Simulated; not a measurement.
# Ba2Ta2S4, PBE: a self-consistent calculation at fixed positions

Program: an electronic-structure code (development build), plane waves with its own PAW datasets. The cell is a known structure type with other elements put in, at an estimated volume. It was generated, and needn't be a real material.

## Input

Lengths are in Å, energies in eV and positions fractional. Keys for the starting density, mixing and convergence are left out.

```yaml
crystal:
  lattice:
    - [4.287007, 0.0, 0.0]
    - [0.0, 4.824116, 0.0]
    - [0.0, 0.0, 9.501427]
  atoms:
    - { symbol: Ba, position: [0.25, 0.75, 0.32245] }
    - { symbol: Ba, position: [0.75, 0.25, 0.67755] }
    - { symbol: Ta, position: [0.75, 0.25, 0.0906] }
    - { symbol: Ta, position: [0.25, 0.75, 0.9094] }
    - { symbol: S, position: [0.75, 0.75, 0.0557] }
    - { symbol: S, position: [0.25, 0.25, 0.9443] }
    - { symbol: S, position: [0.75, 0.25, 0.3473] }
    - { symbol: S, position: [0.25, 0.75, 0.6527] }
kpoints:
  mp_grid: { grid: [4, 4, 2], shift: [0.5, 0.0, 0.0] }
magnetization:
  spin_polarized: false
scf:
  occupations: { method: fermi_dirac }
  lower_state_search: "off"
hamiltonian:
  pseudopotentials: { kind: paw }
  xc: pbe
basis:
  ecutwfc: 420
```

## Result

- Free energy: -35380.7217 eV per cell, -4422.5902 eV per atom (its zero depends on the PAW datasets)
- Energy extrapolated to zero smearing: -35380.6326 eV per cell
- Valence electrons: 70
- k-points at the start of the run: 12
- Spin: not polarised

Electrons near each atom are the smooth valence density's integral over a sphere (radii in Å: Ba 1.40, Ta 1.40, S 1.32). The spheres may overlap, only waves up to 11 Å⁻¹ are summed, and the values aren't ionic charges.

| Atom | Electrons |
|---|---|
| Ba 1 | 7.38 |
| Ba 2 | 7.38 |
| Ta 3 | 11.24 |
| Ta 4 | 11.24 |
| S 5 | 5.67 |
| S 6 | 5.67 |
| S 7 | 5.40 |
| S 8 | 5.40 |

Long-wave Fourier components of the smooth valence density, as its integral over the cell times exp(-iG·r), in electrons:

| h k l | d, Å | Re | Im |
|---|---|---|---|
| 0 0 1 | 9.501 | 16.5 | 0.00 |
| 0 0 2 | 4.751 | 4.00 | 0.00 |
| 0 1 1 | 4.301 | -3.65 | 0.00 |
| 0 1 -1 | 4.301 | 3.65 | 0.00 |
| 1 0 1 | 3.908 | 8.72 | 0.00 |
| 1 0 -1 | 3.908 | -8.72 | 0.00 |
| 0 1 2 | 3.385 | -9.89 | 0.00 |
| 0 1 -2 | 3.385 | 9.89 | 0.00 |
| 1 1 0 | 3.204 | 21.8 | 0.00 |
| 1 -1 0 | 3.204 | -21.8 | 0.00 |
| 1 0 2 | 3.183 | 16.9 | 0.00 |
| 1 0 -2 | 3.183 | -16.9 | 0.00 |
| 0 0 3 | 3.167 | 13.9 | 0.00 |
| 1 1 1 | 3.037 | -0.11 | 0.00 |

This state isn't known to be the ground state.
